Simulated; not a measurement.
# Th2Ir4, a composed functional: a self-consistent calculation at fixed positions

Program: an electronic-structure code (development build), plane waves with its own PAW datasets. The cell is a known structure type with other elements put in, at an estimated volume. It was generated, and needn't be a real material.

## Input

Lengths are in Å, energies in eV and positions fractional. Keys for the starting density, mixing and convergence are left out.

```yaml
crystal:
  lattice:
    - [0.0, 3.854409, 3.854409]
    - [3.854409, 0.0, 3.854409]
    - [3.854409, 3.854409, 0.0]
  atoms:
    - { symbol: Th, position: [0.0, 0.0, 0.0] }
    - { symbol: Th, position: [0.25, 0.25, 0.25] }
    - { symbol: Ir, position: [0.625, 0.625, 0.625] }
    - { symbol: Ir, position: [0.125, 0.625, 0.625] }
    - { symbol: Ir, position: [0.625, 0.625, 0.125] }
    - { symbol: Ir, position: [0.625, 0.125, 0.625] }
kpoints:
  mp_grid: { grid: [2, 2, 2], shift: [0, 0, 0] }
magnetization:
  spin_polarized: false
scf:
  occupations: { method: fermi_dirac, width: 0.0626 }
hamiltonian:
  pseudopotentials: { kind: paw }
  xc:
    exchange: pbe
    correlation: pbe
    exx: [{ coeff: 0.28, omega: 0.563 }, { coeff: 0.042 }]
basis:
  ecutwfc: 420
```

## Result

The hybrid ran on the mesh above. Its free energy and density were then corrected to a 4×4×4 mesh, by adding the change that a PBE run showed between the two meshes.

- Free energy: -74223.5897 eV per cell, -12370.5983 eV per atom (its zero depends on the PAW datasets)
- Valence electrons: 92
- k-points at the start of the run: 3
- Spin: not polarised

Electrons near each atom are the smooth valence density's integral over a sphere (radii in Å: Th 1.40, Ir 1.40). The spheres may overlap, only waves up to 11 Å⁻¹ are summed, and the values aren't ionic charges.

| Atom | Electrons |
|---|---|
| Th 1 | 8.61 |
| Th 2 | 8.61 |
| Ir 3 | 16.13 |
| Ir 4 | 16.13 |
| Ir 5 | 16.13 |
| Ir 6 | 16.13 |

Long-wave Fourier components of the smooth valence density, as its integral over the cell times exp(-iG·r), in electrons:

| h k l | d, Å | Re | Im |
|---|---|---|---|
| 0 1 0 | 4.451 | -11.8 | 11.8 |
| 1 0 0 | 4.451 | -11.8 | 11.8 |
| 0 0 1 | 4.451 | -11.8 | 11.8 |
| 1 1 1 | 4.451 | -11.8 | -11.8 |
| 1 -1 0 | 2.725 | 5.87 | 0.00 |
| 0 1 -1 | 2.725 | 5.87 | 0.00 |
| 1 0 -1 | 2.725 | 5.87 | 0.00 |
| 1 2 1 | 2.725 | 5.87 | 0.00 |
| 2 1 1 | 2.725 | 5.87 | 0.00 |
| 1 1 2 | 2.725 | 5.87 | 0.00 |
| 0 2 1 | 2.324 | 12.2 | 12.2 |
| 1 1 -1 | 2.324 | 12.2 | -12.2 |
| 1 2 0 | 2.324 | 12.2 | 12.2 |
| 1 -1 1 | 2.324 | 12.2 | -12.2 |

This state isn't known to be the ground state.
